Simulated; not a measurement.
# Ba2InTaO6, Hartree-Fock: a self-consistent calculation at fixed positions

Program: an electronic-structure code (development build), plane waves with its own PAW datasets. The cell is a known structure type with other elements put in, at an estimated volume. It was generated, and needn't be a real material.

## Input

Lengths are in Å, energies in eV and positions fractional. Keys for the starting density, mixing and convergence are left out.

```yaml
crystal:
  lattice:
    - [0.0, 6.028503, 0.0]
    - [6.028503, 0.0, 0.0]
    - [3.014252, 3.014252, -4.273828]
  atoms:
    - { symbol: Ba, position: [0.75, 0.25, 0.5] }
    - { symbol: Ba, position: [0.25, 0.75, 0.5] }
    - { symbol: In, position: [0.0, 0.0, 0.0] }
    - { symbol: Ta, position: [0.5, 0.5, 0.0] }
    - { symbol: O, position: [0.2641, 0.2641, 0.4718] }
    - { symbol: O, position: [0.7359, 0.7359, 0.5282] }
    - { symbol: O, position: [0.28, 0.2229, 0.0] }
    - { symbol: O, position: [0.2229, 0.72, 0.0] }
    - { symbol: O, position: [0.72, 0.7771, 0.0] }
    - { symbol: O, position: [0.7771, 0.28, 0.0] }
kpoints:
  mp_grid: { grid: [2, 2, 3], shift: [0, 0, 0] }
magnetization:
  spin_polarized: false
scf:
  occupations: { method: fermi_dirac }
hamiltonian:
  pseudopotentials: { kind: paw }
  xc: hf
basis:
  ecutwfc: 420
```

## Result

The hybrid ran on the mesh above. Its free energy and density were then corrected to a 4×4×4 mesh, by adding the change that a PBE run showed between the two meshes.

- Free energy: -30478.9006 eV per cell, -3047.8901 eV per atom (its zero depends on the PAW datasets)
- Valence electrons: 82
- k-points at the start of the run: 8
- Spin: not polarised

Electrons near each atom are the smooth valence density's integral over a sphere (radii in Å: Ba 1.40, In 1.40, Ta 1.40, O 0.95). The spheres may overlap, only waves up to 11 Å⁻¹ are summed, and the values aren't ionic charges.

| Atom | Electrons |
|---|---|
| Ba 1 | 7.28 |
| Ba 2 | 7.28 |
| In 3 | 11.37 |
| Ta 4 | 10.90 |
| O 5 | 5.83 |
| O 6 | 5.83 |
| O 7 | 5.81 |
| O 8 | 5.81 |
| O 9 | 5.81 |
| O 10 | 5.81 |

Long-wave Fourier components of the smooth valence density, as the integral over the cell of the density times exp(-iG·r), in electrons:

| h k l | d, Å | Re | Im |
|---|---|---|---|
| 0 1 0 | 4.926 | -0.41 | 0.00 |
| 0 1 1 | 4.926 | -0.41 | 0.00 |
| 1 0 0 | 4.926 | -0.41 | 0.00 |
| 1 0 1 | 4.926 | -0.41 | 0.00 |
| 0 0 1 | 4.274 | 17.8 | 0.00 |
| 1 1 1 | 4.263 | 16.9 | 0.00 |
| 1 -1 0 | 4.263 | 16.9 | 0.00 |
| 1 1 0 | 3.018 | 10.8 | 0.00 |
| 1 1 2 | 3.018 | 10.8 | 0.00 |
| 1 -1 1 | 3.018 | 10.8 | 0.00 |
| 1 -1 -1 | 3.018 | 10.8 | 0.00 |
| 0 2 1 | 3.014 | 12.4 | 0.00 |
| 2 0 1 | 3.014 | 12.4 | 0.00 |
| 0 1 2 | 2.576 | 3.54 | 0.00 |

This state isn't known to be the ground state.
